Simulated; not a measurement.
# Nb3Ge6F, PBE: a self-consistent calculation at fixed positions

Program: an electronic-structure code (development build), plane waves with its own PAW datasets. The cell is a crystal's, with a point defect. It was generated, and needn't be a real material.

## Input

Lengths are in Å, energies in eV and positions fractional. Keys for the starting density, mixing and convergence are left out.

```yaml
crystal:
  lattice:
    - [2.491308, 4.509597, -0.07646]
    - [-2.519564, 4.525911, -0.101646]
    - [0.034391, -0.140412, 7.169097]
  atoms:
    - { symbol: Nb, position: [0.511407, 0.491871, 0.497622] }
    - { symbol: Nb, position: [0.50355, 6.0e-06, 0.827935] }
    - { symbol: Nb, position: [0.999926, 0.49833, 0.165913] }
    - { symbol: Ge, position: [0.166829, 0.159638, 0.50009] }
    - { symbol: Ge, position: [0.823292, 0.338717, 0.835956] }
    - { symbol: Ge, position: [0.665686, 0.160092, 0.161518] }
    - { symbol: Ge, position: [0.83496, 0.827328, 0.498672] }
    - { symbol: Ge, position: [0.167691, 0.670073, 0.83258] }
    - { symbol: Ge, position: [0.338035, 0.831112, 0.171302] }
    - { symbol: F, position: [0.04025, 0.953086, 0.663069] }
kpoints:
  mp_grid: { grid: [4, 4, 3], shift: [0.0, 0.5, 0.5] }
magnetization:
  spin_polarized: false
scf:
  occupations: { method: fermi_dirac }
  lower_state_search: "off"
hamiltonian:
  pseudopotentials: { kind: paw }
  xc: pbe
basis:
  ecutwfc: 420
```

## Result

- Free energy: -40230.3811 eV per cell, -4023.0381 eV per atom (its zero depends on the PAW datasets)
- Energy extrapolated to zero smearing: -40230.2938 eV per cell
- Valence electrons: 130
- k-points at the start of the run: 24
- Spin: not polarised

Electrons near each atom are the smooth valence density's integral over a sphere (radii in Å: Nb 1.40, Ge 1.40, F 0.96). The spheres may overlap, only waves up to 11 Å⁻¹ are summed, and the values aren't ionic charges.

| Atom | Electrons |
|---|---|
| Nb 1 | 11.25 |
| Nb 2 | 11.25 |
| Nb 3 | 11.17 |
| Ge 4 | 13.17 |
| Ge 5 | 13.07 |
| Ge 6 | 12.92 |
| Ge 7 | 13.28 |
| Ge 8 | 13.50 |
| Ge 9 | 12.91 |
| F 10 | 6.99 |

Long-wave Fourier components of the smooth valence density, as its integral over the cell times exp(-iG·r), in electrons:

| h k l | d, Å | Re | Im |
|---|---|---|---|
| 0 0 1 | 7.165 | -3.54 | 5.51 |
| 1 1 0 | 4.515 | 8.18 | -0.06 |
| 0 1 0 | 4.393 | 8.09 | 2.23 |
| 1 0 0 | 4.370 | 6.99 | -0.17 |
| 1 1 -1 | 3.889 | 2.44 | -4.67 |
| 0 1 -1 | 3.792 | -4.33 | -1.71 |
| 1 1 1 | 3.754 | 1.37 | 6.44 |
| 1 0 -1 | 3.748 | -6.36 | -7.41 |
| 1 0 1 | 3.713 | -4.78 | 9.73 |
| 0 1 1 | 3.700 | -6.76 | -0.92 |
| 0 0 2 | 3.582 | -2.72 | -4.79 |
| 1 1 -2 | 2.861 | -8.35 | 3.09 |
| 0 1 -2 | 2.814 | -0.39 | 8.23 |
| 1 0 -2 | 2.785 | 2.97 | 0.99 |

This state isn't known to be the ground state.
